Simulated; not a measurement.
# Ti2Ga8Ir2, PBE: a self-consistent calculation at fixed positions

Program: an electronic-structure code (development build), plane waves with its own PAW datasets. The cell is a known structure type with other elements put in, then strained and with its atoms displaced. It was generated, and needn't be a real material.

## Input

Lengths are in Å, energies in eV and positions fractional. Keys for the starting density, mixing and convergence are left out.

```yaml
crystal:
  lattice:
    - [3.946994, -0.000195, 0.000631]
    - [1.973867, -7.496336, -0.009749]
    - [-0.000988, -0.008326, -6.204427]
  atoms:
    - { symbol: Ti, position: [0.886495, 0.22882, 0.735979] }
    - { symbol: Ti, position: [0.114789, 0.768183, 0.259899] }
    - { symbol: Ga, position: [0.313861, 0.378916, 0.050073] }
    - { symbol: Ga, position: [0.681554, 0.633247, 0.556525] }
    - { symbol: Ga, position: [0.676573, 0.623765, 0.950537] }
    - { symbol: Ga, position: [0.30809, 0.38077, 0.451842] }
    - { symbol: Ga, position: [0.090992, 0.843603, 0.743215] }
    - { symbol: Ga, position: [0.937794, 0.147161, 0.239522] }
    - { symbol: Ir, position: [0.217293, 0.555923, 0.753715] }
    - { symbol: Ir, position: [0.772039, 0.452154, 0.242546] }
    - { symbol: Ga, position: [0.48315, 0.004035, 0.991373] }
    - { symbol: Ga, position: [0.498164, 0.997967, 0.48931] }
kpoints:
  mp_grid: { grid: [5, 3, 3], shift: [0.5, 0.5, 0.0] }
magnetization:
  spin_polarized: false
scf:
  occupations: { method: fermi_dirac }
  lower_state_search: "off"
hamiltonian:
  pseudopotentials: { kind: paw }
  xc: pbe
basis:
  ecutwfc: 420
```

## Result

- Free energy: -59134.0204 eV per cell, -4927.8350 eV per atom (its zero depends on the PAW datasets)
- Energy extrapolated to zero smearing: -59133.9172 eV per cell
- Valence electrons: 162
- k-points at the start of the run: 23
- Spin: not polarised

Electrons near each atom are the smooth valence density's integral over a sphere (radii in Å: Ti 1.40, Ga 1.40, Ir 1.40). The spheres may overlap, only waves up to 11 Å⁻¹ are summed, and the values aren't ionic charges.

| Atom | Electrons |
|---|---|
| Ti 1 | 10.63 |
| Ti 2 | 10.65 |
| Ga 3 | 12.88 |
| Ga 4 | 12.79 |
| Ga 5 | 12.96 |
| Ga 6 | 12.76 |
| Ga 7 | 12.58 |
| Ga 8 | 12.35 |
| Ir 9 | 16.89 |
| Ir 10 | 16.76 |
| Ga 11 | 12.02 |
| Ga 12 | 12.06 |

Long-wave Fourier components of the smooth valence density, as its integral over the cell times exp(-iG·r), in electrons:

| h k l | d, Å | Re | Im |
|---|---|---|---|
| 0 1 0 | 7.496 | -22.9 | 1.92 |
| 0 0 1 | 6.204 | -0.11 | 0.39 |
| 0 1 1 | 4.786 | -18.8 | -1.95 |
| 0 1 -1 | 4.773 | 16.1 | -1.24 |
| 1 1 0 | 3.817 | -0.35 | -2.14 |
| 1 0 0 | 3.817 | -1.68 | -3.26 |
| 0 2 0 | 3.748 | 16.7 | -1.92 |
| 1 0 -1 | 3.252 | -10.1 | 0.27 |
| 1 1 1 | 3.252 | -8.17 | -1.10 |
| 1 1 -1 | 3.251 | 8.91 | -1.93 |
| 1 0 1 | 3.249 | 7.95 | -0.56 |
| 0 2 1 | 3.212 | 13.5 | -4.06 |
| 0 2 -1 | 3.204 | -8.31 | 0.66 |
| 0 0 2 | 3.102 | -5.83 | -1.46 |

This state isn't known to be the ground state.
